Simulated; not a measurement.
# Ge6Tm3Y6, r2SCAN: a self-consistent calculation at fixed positions

Program: an electronic-structure code (development build), plane waves with its own PAW datasets. The cell is a slab in vacuum. It was generated, and needn't be a real material.

## Input

Lengths are in Å, energies in eV and positions fractional. Keys for the starting density, mixing and convergence are left out.

```yaml
crystal:
  lattice:
    - [4.402044, 0.0, 0.0]
    - [-0.055494, -4.365241, 0.0]
    - [0.0, 0.0, 25.085138]
  atoms:
    - { symbol: Ge, position: [0.430677, 0.454025, 0.029069] }
    - { symbol: Ge, position: [0.903119, 0.93138, 0.263058] }
    - { symbol: Ge, position: [0.402465, 0.399873, 0.494233] }
    - { symbol: Ge, position: [0.930988, 0.929723, 0.145521] }
    - { symbol: Ge, position: [0.422056, 0.424879, 0.379273] }
    - { symbol: Ge, position: [0.908438, 0.922988, 0.610362] }
    - { symbol: Tm, position: [0.415954, 0.43392, 0.206203] }
    - { symbol: Tm, position: [0.908807, 0.928815, 0.434652] }
    - { symbol: Tm, position: [0.393755, 0.407265, 0.667705] }
    - { symbol: "Y", position: [0.42185, 0.911914, 0.087347] }
    - { symbol: "Y", position: [0.904165, 0.418986, 0.322526] }
    - { symbol: "Y", position: [0.38559, 0.940415, 0.553911] }
    - { symbol: "Y", position: [0.922166, 0.441604, 0.085625] }
    - { symbol: "Y", position: [0.411925, 0.933427, 0.323044] }
    - { symbol: "Y", position: [0.922926, 0.40369, 0.55507] }
kpoints:
  mp_grid: { grid: [4, 4, 1], shift: [0.0, 0.5, 0.0] }
magnetization:
  spin_polarized: false
scf:
  occupations: { method: fermi_dirac }
  lower_state_search: standard
hamiltonian:
  pseudopotentials: { kind: paw }
  xc: r2scan
basis:
  ecutwfc: 500
```

## Result

- Free energy: -87740.6493 eV per cell, -5849.3766 eV per atom (its zero depends on the PAW datasets)
- Energy extrapolated to zero smearing: -87740.0764 eV per cell
- Valence electrons: 219
- k-points at the start of the run: 8
- Spin: not polarised

Electrons near each atom are the smooth valence density's integral over a sphere (radii in Å: Ge 1.40, Tm 1.40, Y 1.40). The spheres may overlap, only waves up to 11 Å⁻¹ are summed, and the values aren't ionic charges.

| Atom | Electrons |
|---|---|
| Ge 1 | 13.26 |
| Ge 2 | 13.30 |
| Ge 3 | 13.31 |
| Ge 4 | 13.32 |
| Ge 5 | 13.39 |
| Ge 6 | 13.40 |
| Tm 7 | 20.72 |
| Tm 8 | 20.75 |
| Tm 9 | 20.76 |
| Y 10 | 9.33 |
| Y 11 | 9.34 |
| Y 12 | 9.36 |
| Y 13 | 9.31 |
| Y 14 | 9.34 |
| Y 15 | 9.34 |

Long-wave Fourier components of the smooth valence density, as its integral over the cell times exp(-iG·r), in electrons:

| h k l | d, Å | Re | Im |
|---|---|---|---|
| 0 0 1 | 25.085 | -51.1 | -63.3 |
| 0 0 2 | 12.543 | 10.8 | -44.3 |
| 0 0 3 | 8.362 | 10.7 | -3.90 |
| 0 0 4 | 6.271 | -14.9 | -0.61 |
| 0 0 5 | 5.017 | 3.31 | -25.0 |
| 1 0 0 | 4.402 | -14.7 | -11.1 |
| 0 1 0 | 4.365 | -14.8 | -10.7 |
| 1 0 1 | 4.335 | -0.34 | -6.52 |
| 1 0 -1 | 4.335 | -14.7 | 3.58 |
| 0 1 1 | 4.301 | -3.96 | -1.97 |
| 0 1 -1 | 4.301 | -16.6 | 10.5 |
| 0 0 6 | 4.181 | 4.46 | -8.32 |
| 1 0 2 | 4.153 | -6.68 | 7.53 |
| 1 0 -2 | 4.153 | 11.8 | -5.00 |

This state isn't known to be the ground state.
